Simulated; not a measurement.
# Yb2Cl2O4H4, r2SCAN: a self-consistent calculation at fixed positions

Program: an electronic-structure code (development build), plane waves with its own PAW datasets. The cell is a slab in vacuum. It was generated, and needn't be a real material.

## Input

Lengths are in Å, energies in eV and positions fractional. Keys for the starting density, mixing and convergence are left out.

```yaml
crystal:
  lattice:
    - [6.149536, 0.0, 0.0]
    - [-0.094204, 3.569768, 0.0]
    - [0.0, 0.0, 13.344828]
  atoms:
    - { symbol: Yb, position: [0.250002, 0.247322, 0.053642] }
    - { symbol: Yb, position: [0.502959, 0.74539, 0.421767] }
    - { symbol: Cl, position: [0.125511, 0.750306, 0.197688] }
    - { symbol: Cl, position: [0.636996, 0.243834, 0.269851] }
    - { symbol: O, position: [0.881502, 0.741484, 0.427065] }
    - { symbol: O, position: [0.871356, 0.252017, 0.043028] }
    - { symbol: H, position: [0.939825, 0.742762, 0.361843] }
    - { symbol: H, position: [0.819701, 0.251702, 0.110603] }
    - { symbol: O, position: [0.507882, 0.735183, 0.075859] }
    - { symbol: O, position: [0.256799, 0.240087, 0.396889] }
    - { symbol: H, position: [0.569233, 0.770036, 0.141816] }
    - { symbol: H, position: [0.190452, 0.245789, 0.328114] }
kpoints:
  mp_grid: { grid: [3, 5, 1], shift: [0.5, 0.0, 0.0] }
magnetization:
  spin_polarized: false
scf:
  occupations: { method: fermi_dirac, width: 0.0212 }
  lower_state_search: standard
hamiltonian:
  pseudopotentials: { kind: paw }
  xc: r2scan
basis:
  ecutwfc: 500
```

## Result

- Free energy: -32122.4666 eV per cell, -2676.8722 eV per atom (its zero depends on the PAW datasets)
- Energy extrapolated to zero smearing: -32122.4428 eV per cell
- Valence electrons: 90
- k-points at the start of the run: 8
- Spin: not polarised

Electrons near each atom are the smooth valence density's integral over a sphere (radii in Å: Yb 1.40, Cl 1.28, O 0.95, H 0.66). The spheres may overlap, only waves up to 11 Å⁻¹ are summed, and the values aren't ionic charges.

| Atom | Electrons |
|---|---|
| Yb 1 | 21.92 |
| Yb 2 | 21.91 |
| Cl 3 | 6.25 |
| Cl 4 | 6.23 |
| O 5 | 5.76 |
| O 6 | 5.74 |
| H 7 | 1.12 |
| H 8 | 1.08 |
| O 9 | 5.81 |
| O 10 | 5.79 |
| H 11 | 1.05 |
| H 12 | 0.95 |

Long-wave Fourier components of the smooth valence density, as its integral over the cell times exp(-iG·r), in electrons:

| h k l | d, Å | Re | Im |
|---|---|---|---|
| 0 0 1 | 13.345 | 4.03 | -45.6 |
| 0 0 2 | 6.672 | 30.9 | 4.63 |
| 1 0 0 | 6.147 | -17.7 | -17.0 |
| 1 0 1 | 5.583 | 7.71 | -6.23 |
| 1 0 -1 | 5.583 | 20.8 | -24.6 |
| 1 0 2 | 4.521 | -18.1 | -24.1 |
| 1 0 -2 | 4.521 | 2.55 | 1.80 |
| 0 0 3 | 4.448 | 11.9 | -49.6 |
| 1 0 3 | 3.604 | -14.5 | 9.51 |
| 1 0 -3 | 3.604 | 14.0 | -22.1 |
| 0 1 0 | 3.570 | -0.47 | -0.02 |
| 0 1 1 | 3.449 | 2.73 | -31.1 |
| 0 1 -1 | 3.449 | -2.15 | -31.3 |
| 0 0 4 | 3.336 | -4.67 | -1.18 |

This state isn't known to be the ground state.
